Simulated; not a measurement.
# Yb2B2Al, PBE: a self-consistent calculation at fixed positions

Program: an electronic-structure code (development build), plane waves with its own PAW datasets. The cell is a known structure type with other elements put in, then strained and with its atoms displaced. It was generated, and needn't be a real material.

## Input

Lengths are in Å, energies in eV and positions fractional. Keys for the starting density, mixing and convergence are left out.

```yaml
crystal:
  lattice:
    - [-0.001737, 0.000808, 3.71851]
    - [3.905351, -2.626392, 1.856856]
    - [3.903991, 2.621788, -1.860511]
  atoms:
    - { symbol: Yb, position: [0.491546, 0.707503, 0.702343] }
    - { symbol: Yb, position: [0.487694, 0.302726, 0.281976] }
    - { symbol: B, position: [0.778367, 0.706063, 0.290516] }
    - { symbol: B, position: [0.201803, 0.31104, 0.711438] }
    - { symbol: Al, position: [0.996534, 0.998199, 0.005577] }
kpoints:
  mp_grid: { grid: [6, 4, 4], shift: [0.5, 0.5, 0.0] }
magnetization:
  spin_polarized: false
scf:
  occupations: { method: fermi_dirac }
  lower_state_search: "off"
hamiltonian:
  pseudopotentials: { kind: paw }
  xc: pbe
basis:
  ecutwfc: 420
```

## Result

- Free energy: -28439.2418 eV per cell, -5687.8484 eV per atom (its zero depends on the PAW datasets)
- Energy extrapolated to zero smearing: -28439.1127 eV per cell
- Valence electrons: 57
- k-points at the start of the run: 48
- Spin: not polarised

Electrons near each atom are the smooth valence density's integral over a sphere (radii in Å: Yb 1.40, B 1.15, Al 1.40). The spheres may overlap, only waves up to 11 Å⁻¹ are summed, and the values aren't ionic charges.

| Atom | Electrons |
|---|---|
| Yb 1 | 22.24 |
| Yb 2 | 22.23 |
| B 3 | 2.64 |
| B 4 | 2.62 |
| Al 5 | 2.32 |

Long-wave Fourier components of the smooth valence density, as its integral over the cell times exp(-iG·r), in electrons:

| h k l | d, Å | Re | Im |
|---|---|---|---|
| 0 1 0 | 4.359 | -11.5 | 0.47 |
| 0 0 1 | 4.354 | -9.27 | -0.53 |
| 0 1 1 | 3.905 | -27.0 | -0.83 |
| 1 0 -1 | 3.359 | 6.54 | -0.05 |
| 1 1 0 | 3.356 | 7.38 | 0.33 |
| 1 0 0 | 3.035 | -31.7 | -2.10 |
| 1 1 -1 | 3.034 | -31.5 | 0.59 |
| 0 1 -1 | 2.624 | 28.2 | -2.33 |
| 1 -1 -1 | 2.398 | 24.3 | 1.23 |
| 1 0 -2 | 2.396 | 24.9 | -0.77 |
| 1 2 0 | 2.396 | 24.1 | -0.01 |
| 1 1 1 | 2.394 | 24.3 | 1.98 |
| 0 2 1 | 2.333 | 20.0 | -0.24 |
| 0 1 2 | 2.331 | 19.5 | 1.31 |

This state isn't known to be the ground state.
